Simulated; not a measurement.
# Ti2B4, PBE: a self-consistent calculation at fixed positions

Program: an electronic-structure code (development build), plane waves with its own PAW datasets. The cell is strained, with displaced atoms. It was generated, and needn't be a real material.

## Input

Lengths are in Å, energies in eV and positions fractional. Keys for the starting density, mixing and convergence are left out.

```yaml
crystal:
  lattice:
    - [1.551731, 2.737221, -3.410645]
    - [-1.539048, 2.706942, -0.018654]
    - [1.524285, 2.675462, 3.347583]
  atoms:
    - { symbol: Ti, position: [0.00812, 0.981176, 0.002542] }
    - { symbol: Ti, position: [0.482787, 0.059795, 0.476548] }
    - { symbol: B, position: [0.416236, 0.360526, 0.933643] }
    - { symbol: B, position: [0.94036, 0.323228, 0.437789] }
    - { symbol: B, position: [0.053432, 0.658908, 0.564483] }
    - { symbol: B, position: [0.582794, 0.648823, 0.074697] }
kpoints:
  mp_grid: { grid: [4, 7, 4], shift: [0.5, 0.0, 0.0] }
magnetization:
  spin_polarized: false
scf:
  occupations: { method: fermi_dirac }
  lower_state_search: "off"
hamiltonian:
  pseudopotentials: { kind: paw }
  xc: pbe
basis:
  ecutwfc: 420
```

## Result

- Free energy: -5627.9430 eV per cell, -937.9905 eV per atom (its zero depends on the PAW datasets)
- Energy extrapolated to zero smearing: -5627.9287 eV per cell
- Valence electrons: 36
- k-points at the start of the run: 56
- Spin: not polarised

Electrons near each atom are the smooth valence density's integral over a sphere (radii in Å: Ti 1.40, B 1.15). The spheres may overlap, only waves up to 11 Å⁻¹ are summed, and the values aren't ionic charges.

| Atom | Electrons |
|---|---|
| Ti 1 | 11.20 |
| Ti 2 | 11.20 |
| B 3 | 3.24 |
| B 4 | 3.36 |
| B 5 | 3.34 |
| B 6 | 3.23 |

Long-wave Fourier components of the smooth valence density, as its integral over the cell times exp(-iG·r), in electrons:

| h k l | d, Å | Re | Im |
|---|---|---|---|
| 1 0 0 | 4.228 | 0.34 | -1.40 |
| 0 0 1 | 4.161 | 0.02 | -1.56 |
| 1 0 -1 | 3.379 | 9.39 | -0.80 |
| 1 1 0 | 2.840 | 0.18 | 2.28 |
| 0 1 1 | 2.815 | -0.13 | 2.33 |
| 1 1 1 | 2.706 | 12.1 | -0.46 |
| 0 1 0 | 2.675 | 10.0 | -1.68 |
| 1 0 1 | 2.674 | 9.81 | 1.25 |
| 2 1 0 | 2.131 | 10.9 | -0.73 |
| 2 0 0 | 2.114 | 11.8 | 0.62 |
| 1 1 -1 | 2.099 | 11.1 | -1.56 |
| 1 -1 -1 | 2.095 | 11.3 | 0.93 |
| 0 1 2 | 2.094 | 10.5 | 0.02 |
| 2 0 -1 | 2.088 | -0.19 | -0.79 |

This state isn't known to be the ground state.
